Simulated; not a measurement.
# BiAgNa2Cl6, a composed functional: a self-consistent calculation at fixed positions

Program: an electronic-structure code (development build), plane waves with its own PAW datasets. The cell is a known structure type with other elements put in, at an estimated volume, with no exact symmetry. It was generated, and needn't be a real material.

## Input

Lengths are in Å, energies in eV and positions fractional. Keys for the starting density, mixing and convergence are left out.

```yaml
crystal:
  lattice:
    - [0.20468457, 5.15989431, 5.16362741]
    - [5.56604805, 0.15558802, 5.21272396]
    - [5.65452215, 5.29746496, 0.06711493]
  atoms:
    - { symbol: Bi, position: [0.013838, 0.977397, 0.027127] }
    - { symbol: Ag, position: [0.531402, 0.476348, 0.502621] }
    - { symbol: Na, position: [0.818508, 0.705969, 0.740054] }
    - { symbol: Na, position: [0.199474, 0.28508, 0.278842] }
    - { symbol: Cl, position: [0.795522, 0.709496, 0.278657] }
    - { symbol: Cl, position: [0.228583, 0.245167, 0.745916] }
    - { symbol: Cl, position: [0.242749, 0.780375, 0.741072] }
    - { symbol: Cl, position: [0.756515, 0.265068, 0.228076] }
    - { symbol: Cl, position: [0.739707, 0.247025, 0.759885] }
    - { symbol: Cl, position: [0.239107, 0.759336, 0.238271] }
kpoints:
  mp_grid: { grid: [3, 3, 3], shift: [0.5, 0.0, 0.5] }
magnetization:
  spin_polarized: false
scf:
  occupations: { method: fermi_dirac, width: 0.1423 }
  lower_state_search: "off"
hamiltonian:
  pseudopotentials: { kind: paw }
  xc: { exchange: r2scan, correlation: pbe }
basis:
  ecutwfc: 500
```

## Result

- Free energy: -29503.5359 eV per cell, -2950.3536 eV per atom (its zero depends on the PAW datasets)
- Energy extrapolated to zero smearing: -29503.5359 eV per cell
- Valence electrons: 94
- k-points at the start of the run: 14
- Spin: not polarised

Electrons near each atom are the smooth valence density's integral over a sphere (radii in Å: Bi 1.40, Ag 1.40, Na 1.40, Cl 1.28). The spheres may overlap, only waves up to 11 Å⁻¹ are summed, and the values aren't ionic charges.

| Atom | Electrons |
|---|---|
| Bi 1 | 12.85 |
| Ag 2 | 17.96 |
| Na 3 | 8.02 |
| Na 4 | 8.02 |
| Cl 5 | 6.33 |
| Cl 6 | 6.30 |
| Cl 7 | 6.24 |
| Cl 8 | 6.26 |
| Cl 9 | 6.31 |
| Cl 10 | 6.41 |

Long-wave Fourier components of the smooth valence density, as its integral over the cell times exp(-iG·r), in electrons:

| h k l | d, Å | Re | Im |
|---|---|---|---|
| 1 1 1 | 6.236 | -1.40 | -0.17 |
| 0 0 1 | 6.134 | -6.72 | -1.36 |
| 0 1 0 | 6.002 | -8.86 | -1.33 |
| 1 0 0 | 5.931 | 4.41 | 1.86 |
| 0 1 1 | 5.501 | 25.4 | 3.44 |
| 1 1 0 | 5.154 | 23.8 | -1.54 |
| 1 0 1 | 5.145 | 22.9 | -5.94 |
| 1 1 2 | 3.865 | 28.1 | -7.86 |
| 1 2 1 | 3.802 | 28.8 | 1.45 |
| 1 0 -1 | 3.721 | 26.9 | -0.32 |
| 1 -1 0 | 3.659 | 24.4 | -11.8 |
| 2 1 1 | 3.646 | 27.7 | -8.16 |
| 0 1 -1 | 3.636 | 28.0 | 2.63 |
| 1 2 2 | 3.350 | -9.00 | -1.35 |

This state isn't known to be the ground state.
